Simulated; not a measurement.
# Th2Cl8, a composed functional +U: a self-consistent calculation at fixed positions

Program: an electronic-structure code (development build), plane waves with its own PAW datasets. The cell matches entry 4031205 of the Crystallography Open Database, at 1.033 times its volume per atom.

## Input

Lengths are in Å, energies in eV and positions fractional. Keys for the starting density, mixing and convergence are left out.

```yaml
crystal:
  lattice:
    - [-4.29142, 4.29142, 3.781969]
    - [4.29142, -4.29142, 3.781969]
    - [4.29142, 4.29142, -3.781969]
  atoms:
    - { symbol: Th, position: [0.125, 0.875, 0.25] }
    - { symbol: Th, position: [0.875, 0.125, 0.75] }
    - { symbol: Cl, position: [0.356, 0.795, 0.561] }
    - { symbol: Cl, position: [0.795, 0.734, 0.439] }
    - { symbol: Cl, position: [0.734, 0.795, 0.939] }
    - { symbol: Cl, position: [0.795, 0.356, 0.061] }
    - { symbol: Cl, position: [0.644, 0.205, 0.439] }
    - { symbol: Cl, position: [0.205, 0.644, 0.939] }
    - { symbol: Cl, position: [0.266, 0.205, 0.061] }
    - { symbol: Cl, position: [0.205, 0.266, 0.561] }
kpoints:
  mp_grid: { grid: [3, 3, 3], shift: [0.0, 0.0, 0.0] }
magnetization:
  spin_polarized: false
scf:
  occupations: { method: gaussian, width: 0.0184 }
  lower_state_search: "off"
hamiltonian:
  pseudopotentials: { kind: paw }
  xc:
    exchange: { pbe: { weight: 1.0, kappa: 1.131, mu: 0.2744 } }
    correlation: lyp
  hubbard:
    projectors: all-electron-ortho-atomic
    sites: [{ species: Th, l: f, u_eff: 2.56 }]
basis:
  ecutwfc: 420
```

## Result

- Free energy: -35456.1675 eV per cell, -3545.6168 eV per atom (its zero depends on the PAW datasets)
- Energy extrapolated to zero smearing: -35456.1675 eV per cell
- Valence electrons: 80
- k-points at the start of the run: 6
- Spin: not polarised

Electrons near each atom are the smooth valence density's integral over a sphere (radii in Å: Th 1.40, Cl 1.28). The spheres may overlap, only waves up to 11 Å⁻¹ are summed, and the values aren't ionic charges.

| Atom | Electrons |
|---|---|
| Th 1 | 8.35 |
| Th 2 | 8.35 |
| Cl 3 | 6.28 |
| Cl 4 | 6.28 |
| Cl 5 | 6.28 |
| Cl 6 | 6.28 |
| Cl 7 | 6.28 |
| Cl 8 | 6.28 |
| Cl 9 | 6.28 |
| Cl 10 | 6.28 |

Eigenvalues of the Hubbard occupation matrices (for one spin):

- Th 1 5f: 0.01 0.03 0.03 0.03 0.04 0.06 0.06
- Th 2 5f: 0.01 0.03 0.03 0.03 0.04 0.06 0.06

Long-wave Fourier components of the smooth valence density, as its integral over the cell times exp(-iG·r), in electrons:

| h k l | d, Å | Re | Im |
|---|---|---|---|
| 1 0 -1 | 5.675 | 9.59 | 0.00 |
| 0 1 0 | 5.675 | 9.59 | 0.00 |
| 0 1 -1 | 5.675 | -9.59 | 0.00 |
| 1 0 0 | 5.675 | 9.59 | 0.00 |
| 1 -1 -1 | 4.291 | 18.1 | 0.00 |
| 1 -1 1 | 4.291 | -18.1 | 0.00 |
| 2 -1 -1 | 3.423 | -2.64 | 0.00 |
| 0 1 1 | 3.423 | -2.64 | 0.00 |
| 0 1 -2 | 3.423 | 2.64 | 0.00 |
| 1 0 1 | 3.423 | 2.64 | 0.00 |
| 1 0 -2 | 3.423 | 2.64 | 0.00 |
| 1 -2 0 | 3.423 | 2.64 | 0.00 |
| 1 -2 1 | 3.423 | 2.64 | 0.00 |
| 2 -1 0 | 3.423 | 2.64 | 0.00 |

This state isn't known to be the ground state.
